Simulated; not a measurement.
# CdF2, a composed functional: a self-consistent calculation at fixed positions

Program: an electronic-structure code (development build), plane waves with its own PAW datasets. The cell is a known structure type with other elements put in, at an estimated volume. It was generated, and needn't be a real material.

## Input

Lengths are in Å, energies in eV and positions fractional. Keys for the starting density, mixing and convergence are left out.

```yaml
crystal:
  lattice:
    - [3.237956, 0.0, 0.0]
    - [-1.618978, 2.804154, 0.0]
    - [-1.618978, 0.934718, 4.89478]
  atoms:
    - { symbol: Cd, position: [0.0, 0.0, 0.0] }
    - { symbol: F, position: [0.25, 0.75, 0.75] }
    - { symbol: F, position: [0.75, 0.25, 0.25] }
kpoints:
  mp_grid: { grid: [6, 6, 4], shift: [0.5, 0.5, 0.0] }
magnetization:
  spin_polarized: false
scf:
  occupations: { method: cold, width: 0.0256 }
  lower_state_search: "off"
hamiltonian:
  pseudopotentials: { kind: paw }
  xc: { exchange: { b88: 0.39, slater: 0.61 }, correlation: pbe }
basis:
  ecutwfc: 420
```

## Result

- Free energy: -9734.1786 eV per cell, -3244.7262 eV per atom (its zero depends on the PAW datasets)
- Energy extrapolated to zero smearing: -9734.1786 eV per cell
- Valence electrons: 34
- k-points at the start of the run: 45
- Spin: not polarised

Electrons near each atom are the smooth valence density's integral over a sphere (radii in Å: Cd 1.40, F 0.96). The spheres may overlap, only waves up to 11 Å⁻¹ are summed, and the values aren't ionic charges.

| Atom | Electrons |
|---|---|
| Cd 1 | 18.74 |
| F 2 | 6.64 |
| F 3 | 6.64 |

Long-wave Fourier components of the smooth valence density, as its integral over the cell times exp(-iG·r), in electrons:

| h k l | d, Å | Re | Im |
|---|---|---|---|
| 0 0 1 | 4.895 | 16.7 | 0.00 |
| 0 1 0 | 2.754 | 12.7 | 0.00 |
| 1 0 0 | 2.754 | 12.7 | 0.00 |
| 1 -1 -1 | 2.754 | 12.7 | 0.00 |
| 0 1 1 | 2.620 | 2.15 | 0.00 |
| 1 0 -1 | 2.620 | 2.15 | 0.00 |
| 1 -1 0 | 2.620 | 2.15 | 0.00 |
| 0 0 2 | 2.447 | 2.06 | 0.00 |
| 0 1 -1 | 2.228 | 19.4 | 0.00 |
| 1 0 1 | 2.228 | 19.4 | 0.00 |
| 1 -1 -2 | 2.228 | 19.4 | 0.00 |
| 0 1 2 | 2.028 | 9.45 | 0.00 |
| 1 0 -2 | 2.028 | 9.45 | 0.00 |
| 1 -1 1 | 2.028 | 9.45 | 0.00 |

This state isn't known to be the ground state.
